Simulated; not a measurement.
# Sn4Nd4Li4, PBE +U: a self-consistent calculation at fixed positions

Program: an electronic-structure code (development build), plane waves with its own PAW datasets. The cell is a known structure type with other elements put in, at an estimated volume. It was generated, and needn't be a real material.

## Input

Lengths are in Å, energies in eV and positions fractional. Keys for the starting density, mixing and convergence are left out.

```yaml
crystal:
  lattice:
    - [1.99288553, 3.45177716, 11.68034359]
    - [-1.99288553, 3.45177716, 0.0]
    - [1.99288553, 3.45177716, -11.68034359]
  atoms:
    - { symbol: Sn, position: [0.178935, 0.0, 0.821065], spin: 0.0 }
    - { symbol: Sn, position: [0.678935, 0.0, 0.321065], spin: 0.0 }
    - { symbol: Sn, position: [0.428935, 0.0, 0.571065], spin: 0.0 }
    - { symbol: Sn, position: [0.928935, 0.0, 0.071065], spin: 0.0 }
    - { symbol: Nd, position: [0.403515, 0.33334, 0.929815], spin: 3.0 }
    - { symbol: Nd, position: [0.903515, 0.33334, 0.429815], spin: 3.0 }
    - { symbol: Nd, position: [0.320185, 0.66666, 0.346485], spin: 3.0 }
    - { symbol: Nd, position: [0.820185, 0.66666, 0.846485], spin: 3.0 }
    - { symbol: Li, position: [0.155185, 0.66666, 0.511485], spin: 0.0 }
    - { symbol: Li, position: [0.655185, 0.66666, 0.011485], spin: 0.0 }
    - { symbol: Li, position: [0.238515, 0.33334, 0.094815], spin: 0.0 }
    - { symbol: Li, position: [0.738515, 0.33334, 0.594815], spin: 0.0 }
kpoints:
  mp_grid: { grid: [3, 5, 3], shift: [0.0, 0.0, 0.0] }
magnetization:
  spin_polarized: true
scf:
  occupations: { method: gaussian, width: 0.2982 }
hamiltonian:
  pseudopotentials: { kind: paw }
  xc: pbe
  hubbard:
    projectors: all-electron-ortho-atomic
    sites: [{ species: Nd, l: f, u_eff: 2.68 }]
basis:
  ecutwfc: 420
```

## Result

- Free energy: -54227.8900 eV per cell, -4518.9908 eV per atom (its zero depends on the PAW datasets)
- Energy extrapolated to zero smearing: -54227.6323 eV per cell
- Valence electrons: 124
- k-points at the start of the run: 16
- Spin: collinear
- Total spin moment of the cell: about 16.1 μB

Electrons near each atom are the smooth valence density's integral over a sphere (radii in Å: Sn 1.40, Nd 1.40, Li 1.40). The spheres may overlap, only waves up to 11 Å⁻¹ are summed, and the values aren't ionic charges. The spin moments are the program's own, from other spheres that don't overlap.

| Atom | Electrons | Spin moment, μB |
|---|---|---|
| Sn 1 | 12.57 | 0.07 |
| Sn 2 | 12.57 | 0.07 |
| Sn 3 | 12.57 | 0.07 |
| Sn 4 | 12.57 | 0.07 |
| Nd 5 | 11.87 | 3.21 |
| Nd 6 | 11.87 | 3.21 |
| Nd 7 | 11.87 | 3.21 |
| Nd 8 | 11.87 | 3.21 |
| Li 9 | 2.49 | 0.11 |
| Li 10 | 2.49 | 0.11 |
| Li 11 | 2.49 | 0.11 |
| Li 12 | 2.49 | 0.11 |

Long-wave Fourier components of the smooth valence density, as its integral over the cell times exp(-iG·r), in electrons:

| h k l | d, Å | Re | Im |
|---|---|---|---|
| 2 0 -2 | 5.840 | 29.6 | 51.7 |
| 1 0 1 | 3.452 | 17.5 | 0.00 |
| 0 1 0 | 3.452 | 17.5 | 0.00 |
| 1 1 1 | 3.452 | 17.5 | 0.00 |
| 0 0 2 | 3.310 | 9.41 | 20.8 |
| 2 0 0 | 3.310 | -9.41 | 20.8 |
| 1 1 -1 | 3.310 | -9.41 | 20.8 |
| 2 1 0 | 3.310 | 9.41 | -20.8 |
| 0 1 2 | 3.310 | -9.41 | -20.8 |
| 1 -1 -1 | 3.310 | 9.41 | -20.8 |
| 1 0 -3 | 2.972 | -18.0 | 30.6 |
| 3 0 -1 | 2.972 | -18.0 | 30.6 |
| 2 1 -2 | 2.972 | -18.0 | 30.6 |
| 3 1 -1 | 2.972 | -18.0 | 30.6 |

This state isn't known to be the ground state. An open f shell has many self-consistent states, and a run often ends in a higher one.
